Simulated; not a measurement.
# Bi2Cu2O6, r2SCAN: a self-consistent calculation at fixed positions

Program: an electronic-structure code (development build), plane waves with its own PAW datasets. The cell is a known structure type with other elements put in, at an estimated volume. It was generated, and needn't be a real material.

## Input

Lengths are in Å, energies in eV and positions fractional. Keys for the starting density, mixing and convergence are left out.

```yaml
crystal:
  lattice:
    - [2.80668361, 4.86131809, 0.0]
    - [-2.80668361, 4.86131809, 0.0]
    - [-2.80668361, 1.62043571, 4.65597896]
  atoms:
    - { symbol: Bi, position: [0.0, 0.0, 0.0] }
    - { symbol: Bi, position: [0.5, 0.0, 0.5] }
    - { symbol: Cu, position: [0.22084, 0.55832, 0.66252] }
    - { symbol: Cu, position: [0.72084, 0.55832, 0.16252] }
    - { symbol: O, position: [0.40019, 0.66452, 0.85837] }
    - { symbol: O, position: [0.93529, 0.54182, 0.85837] }
    - { symbol: O, position: [0.52289, 0.07692, 0.85837] }
    - { symbol: O, position: [0.43529, 0.66452, 0.35837] }
    - { symbol: O, position: [0.02289, 0.54182, 0.35837] }
    - { symbol: O, position: [0.90019, 0.07692, 0.35837] }
kpoints:
  mp_grid: { grid: [4, 5, 4], shift: [0.0, 0.5, 0.5] }
magnetization:
  spin_polarized: false
scf:
  occupations: { method: fermi_dirac }
  lower_state_search: "off"
hamiltonian:
  pseudopotentials: { kind: paw }
  xc: r2scan
basis:
  ecutwfc: 500
```

## Result

- Free energy: -41489.1435 eV per cell, -4148.9144 eV per atom (its zero depends on the PAW datasets)
- Energy extrapolated to zero smearing: -41489.0664 eV per cell
- Valence electrons: 104
- k-points at the start of the run: 40
- Spin: not polarised

Electrons near each atom are the smooth valence density's integral over a sphere (radii in Å: Bi 1.40, Cu 1.40, O 0.95). The spheres may overlap, only waves up to 11 Å⁻¹ are summed, and the values aren't ionic charges.

| Atom | Electrons |
|---|---|
| Bi 1 | 12.58 |
| Bi 2 | 12.58 |
| Cu 3 | 18.90 |
| Cu 4 | 18.90 |
| O 5 | 5.62 |
| O 6 | 5.62 |
| O 7 | 5.62 |
| O 8 | 5.62 |
| O 9 | 5.62 |
| O 10 | 5.62 |

Long-wave Fourier components of the smooth valence density, as its integral over the cell times exp(-iG·r), in electrons:

| h k l | d, Å | Re | Im |
|---|---|---|---|
| 0 1 0 | 3.990 | -16.0 | 18.1 |
| 1 0 -1 | 3.990 | -16.0 | 18.1 |
| 1 1 1 | 3.990 | -16.0 | -18.1 |
| 0 1 2 | 2.836 | 31.1 | 12.7 |
| 1 1 -1 | 2.836 | 31.1 | -12.7 |
| 1 0 1 | 2.836 | 31.1 | 12.7 |
| 1 2 1 | 2.807 | 33.0 | 0.00 |
| 2 1 0 | 2.807 | 33.0 | 0.00 |
| 1 -1 -1 | 2.807 | 33.0 | 0.00 |
| 1 2 2 | 2.404 | -8.41 | 6.77 |
| 1 2 0 | 2.404 | 8.41 | 6.77 |
| 1 -1 0 | 2.404 | -8.41 | 6.77 |
| 1 -1 -2 | 2.404 | 8.41 | 6.77 |
| 2 1 1 | 2.404 | 8.40 | -6.76 |

This state isn't known to be the ground state.
